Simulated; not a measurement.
# Ni4Ta2, BLYP with spin-orbit coupling: a self-consistent calculation at fixed positions

Program: an electronic-structure code (development build), plane waves with its own PAW datasets. The cell matches entry 1523688 of the Crystallography Open Database, at 0.999 times its volume per atom.

## Input

Lengths are in Å, energies in eV and positions fractional. Keys for the starting density, mixing and convergence are left out.

```yaml
crystal:
  lattice:
    - [0.0, 3.152652, 0.0]
    - [3.152652, 0.0, 0.0]
    - [3.152652, 3.152652, -7.90162]
  atoms:
    - { symbol: Ni, position: [0.333, 0.333, 0.167], spin: 2, spin_axis: [0.34749, 0.34749, -0.87092] }
    - { symbol: Ni, position: [0.333, 0.333, 0.667], spin: 2, spin_axis: [0.34749, 0.34749, -0.87092] }
    - { symbol: Ni, position: [0.667, 0.667, 0.333], spin: 2, spin_axis: [0.34749, 0.34749, -0.87092] }
    - { symbol: Ni, position: [0.667, 0.667, 0.833], spin: 2, spin_axis: [0.34749, 0.34749, -0.87092] }
    - { symbol: Ta, position: [0.0, 0.0, 0.0] }
    - { symbol: Ta, position: [0.0, 0.0, 0.5] }
kpoints:
  mp_grid: { grid: [6, 6, 3], shift: [0.0, 0.0, 0.0] }
magnetization:
  noncollinear: true
  spin_orbit: true
scf:
  occupations: { method: fermi_dirac }
hamiltonian:
  pseudopotentials: { kind: paw_fr }
  xc: blyp
basis:
  ecutwfc: 420
```

## Result

- Free energy: -43354.3680 eV per cell, -7225.7280 eV per atom (its zero depends on the PAW datasets)
- Energy extrapolated to zero smearing: -43354.3124 eV per cell
- Valence electrons: 98
- k-points at the start of the run: 34
- Spin: spinor wavefunctions, with every site's spin moment under 0.01 μB

Electrons near each atom are the smooth valence density's integral over a sphere (radii in Å: Ni 1.38, Ta 1.40). The spheres may overlap, only waves up to 11 Å⁻¹ are summed, and the values aren't ionic charges.

| Atom | Electrons |
|---|---|
| Ni 1 | 18.08 |
| Ni 2 | 18.08 |
| Ni 3 | 18.08 |
| Ni 4 | 18.08 |
| Ta 5 | 11.40 |
| Ta 6 | 11.40 |

Long-wave Fourier components of the smooth valence density, as its integral over the cell times exp(-iG·r), in electrons:

| h k l | d, Å | Re | Im |
|---|---|---|---|
| 0 0 2 | 3.951 | -13.5 | 0.00 |
| 0 1 0 | 2.928 | -14.2 | 0.00 |
| 0 1 2 | 2.928 | -14.2 | 0.00 |
| 1 0 0 | 2.928 | -14.2 | 0.00 |
| 1 0 2 | 2.928 | -14.2 | 0.00 |
| 1 1 2 | 2.229 | 54.1 | 0.00 |
| 1 -1 0 | 2.229 | 54.1 | 0.00 |
| 0 1 4 | 2.021 | 49.2 | 0.00 |
| 0 1 -2 | 2.021 | 49.2 | 0.00 |
| 1 0 4 | 2.021 | 49.2 | 0.00 |
| 1 0 -2 | 2.021 | 49.2 | 0.00 |
| 0 0 4 | 1.975 | -13.9 | 0.00 |
| 1 1 0 | 1.942 | -14.0 | 0.00 |
| 1 1 4 | 1.942 | -14.0 | 0.00 |

This state isn't known to be the ground state.
